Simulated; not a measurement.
# Pb2V2O6, r2SCAN +U: a self-consistent calculation at fixed positions

Program: an electronic-structure code (development build), plane waves with its own PAW datasets. The cell matches entry 4004043 of the Crystallography Open Database, at 1.047 times its volume per atom.

## Input

Lengths are in Å, energies in eV and positions fractional. Keys for the starting density, mixing and convergence are left out.

```yaml
crystal:
  lattice:
    - [3.86612263, 3.86612263, 0.0]
    - [3.86612263, -3.86612263, 0.0]
    - [0.0, 0.0, 4.77088963]
  atoms:
    - { symbol: Pb, position: [0.0, 0.0, 0.0] }
    - { symbol: Pb, position: [0.5, 0.5, 0.0] }
    - { symbol: V, position: [0.0, 0.5, 0.5674] }
    - { symbol: V, position: [0.5, 0.0, 0.5674] }
    - { symbol: O, position: [0.0, 0.5, 0.2102] }
    - { symbol: O, position: [0.5, 0.0, 0.2102] }
    - { symbol: O, position: [0.25, 0.25, 0.6915] }
    - { symbol: O, position: [0.75, 0.75, 0.6915] }
    - { symbol: O, position: [0.25, 0.75, 0.6915] }
    - { symbol: O, position: [0.75, 0.25, 0.6915] }
kpoints:
  mp_grid: { grid: [4, 4, 4], shift: [0.5, 0.5, 0.0] }
magnetization:
  spin_polarized: true
scf:
  occupations: { method: fermi_dirac }
hamiltonian:
  pseudopotentials: { kind: paw }
  xc: r2scan
  hubbard:
    projectors: all-electron-ortho-atomic
    sites: [{ species: V, l: d, u_eff: 6.0 }]
basis:
  ecutwfc: 500
```

## Result

- Free energy: -33083.2667 eV per cell, -3308.3267 eV per atom (its zero depends on the PAW datasets)
- Energy extrapolated to zero smearing: -33083.2667 eV per cell
- Valence electrons: 90
- k-points at the start of the run: 32 (the crystal's symmetry wasn't imposed)
- Spin: collinear
- Total spin moment of the cell: about 0.0 μB

Electrons near each atom are the smooth valence density's integral over a sphere (radii in Å: Pb 1.40, V 1.40, O 0.95). The spheres may overlap, only waves up to 11 Å⁻¹ are summed, and the values aren't ionic charges. The spin moments are the program's own, from other spheres that don't overlap.

| Atom | Electrons | Spin moment, μB |
|---|---|---|
| Pb 1 | 11.86 | 0.00 |
| Pb 2 | 11.86 | 0.00 |
| V 3 | 12.93 | -0.87 |
| V 4 | 12.93 | 0.87 |
| O 5 | 5.70 | 0.16 |
| O 6 | 5.70 | -0.16 |
| O 7 | 5.73 | 0.00 |
| O 8 | 5.73 | 0.00 |
| O 9 | 5.73 | 0.00 |
| O 10 | 5.73 | 0.00 |

Long-wave Fourier components of the smooth valence density, as its integral over the cell times exp(-iG·r), in electrons:

| h k l | d, Å | Re | Im |
|---|---|---|---|
| 0 0 1 | 4.771 | -3.18 | 18.2 |
| 1 1 0 | 3.866 | -10.4 | 0.00 |
| 1 -1 0 | 3.866 | -10.4 | 0.00 |
| 1 1 1 | 3.004 | 27.6 | 2.06 |
| 1 1 -1 | 3.004 | 27.6 | -2.06 |
| 1 -1 1 | 3.004 | 27.6 | 2.06 |
| 1 -1 -1 | 3.004 | 27.6 | -2.06 |
| 0 2 0 | 2.734 | 20.0 | 0.00 |
| 2 0 0 | 2.734 | 20.0 | 0.00 |
| 0 0 2 | 2.385 | 2.58 | -24.1 |
| 0 2 1 | 2.372 | 6.21 | -15.9 |
| 0 2 -1 | 2.372 | 6.21 | 15.9 |
| 2 0 1 | 2.372 | 6.21 | -15.9 |
| 2 0 -1 | 2.372 | 6.21 | 15.9 |

This state isn't known to be the ground state.
